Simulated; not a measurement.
# Rh2Si2Pr, r2SCAN: a self-consistent calculation at fixed positions

Program: an electronic-structure code (development build), plane waves with its own PAW datasets. The cell is a known structure type with other elements put in, at an estimated volume. It was generated, and needn't be a real material.

## Input

Lengths are in Å, energies in eV and positions fractional. Keys for the starting density, mixing and convergence are left out.

```yaml
crystal:
  lattice:
    - [0.0, 4.179243, 0.0]
    - [4.179243, 0.0, 0.0]
    - [2.089621, 2.089621, -4.891794]
  atoms:
    - { symbol: Rh, position: [0.75, 0.25, 0.5] }
    - { symbol: Rh, position: [0.25, 0.75, 0.5] }
    - { symbol: Si, position: [0.375, 0.375, 0.25] }
    - { symbol: Si, position: [0.625, 0.625, 0.75] }
    - { symbol: Pr, position: [0.0, 0.0, 0.0] }
kpoints:
  mp_grid: { grid: [5, 5, 4], shift: [0.5, 0.5, 0.0] }
magnetization:
  spin_polarized: false
scf:
  occupations: { method: fermi_dirac }
  lower_state_search: standard
hamiltonian:
  pseudopotentials: { kind: paw }
  xc: r2scan
basis:
  ecutwfc: 500
```

## Result

- Free energy: -21061.8046 eV per cell, -4212.3609 eV per atom (its zero depends on the PAW datasets)
- Energy extrapolated to zero smearing: -21061.6456 eV per cell
- Valence electrons: 55
- k-points at the start of the run: 33
- Spin: not polarised

Electrons near each atom are the smooth valence density's integral over a sphere (radii in Å: Rh 1.40, Si 1.40, Pr 1.40). The spheres may overlap, only waves up to 11 Å⁻¹ are summed, and the values aren't ionic charges.

| Atom | Electrons |
|---|---|
| Rh 1 | 16.53 |
| Rh 2 | 16.53 |
| Si 3 | 3.80 |
| Si 4 | 3.80 |
| Pr 5 | 10.39 |

Long-wave Fourier components of the smooth valence density, as its integral over the cell times exp(-iG·r), in electrons:

| h k l | d, Å | Re | Im |
|---|---|---|---|
| 0 0 1 | 4.892 | -19.2 | 0.00 |
| 0 1 0 | 3.843 | 4.85 | 0.00 |
| 0 1 1 | 3.843 | 4.85 | 0.00 |
| 1 0 0 | 3.843 | 4.85 | 0.00 |
| 1 0 1 | 3.843 | 4.85 | 0.00 |
| 1 1 1 | 2.955 | -13.8 | 0.00 |
| 1 -1 0 | 2.955 | -13.8 | 0.00 |
| 0 1 2 | 2.571 | 5.16 | 0.00 |
| 0 1 -1 | 2.571 | 5.16 | 0.00 |
| 1 0 2 | 2.571 | 5.16 | 0.00 |
| 1 0 -1 | 2.571 | 5.16 | 0.00 |
| 1 1 0 | 2.529 | 22.3 | 0.00 |
| 1 1 2 | 2.529 | 22.3 | 0.00 |
| 1 -1 1 | 2.529 | 22.3 | 0.00 |

This state isn't known to be the ground state.
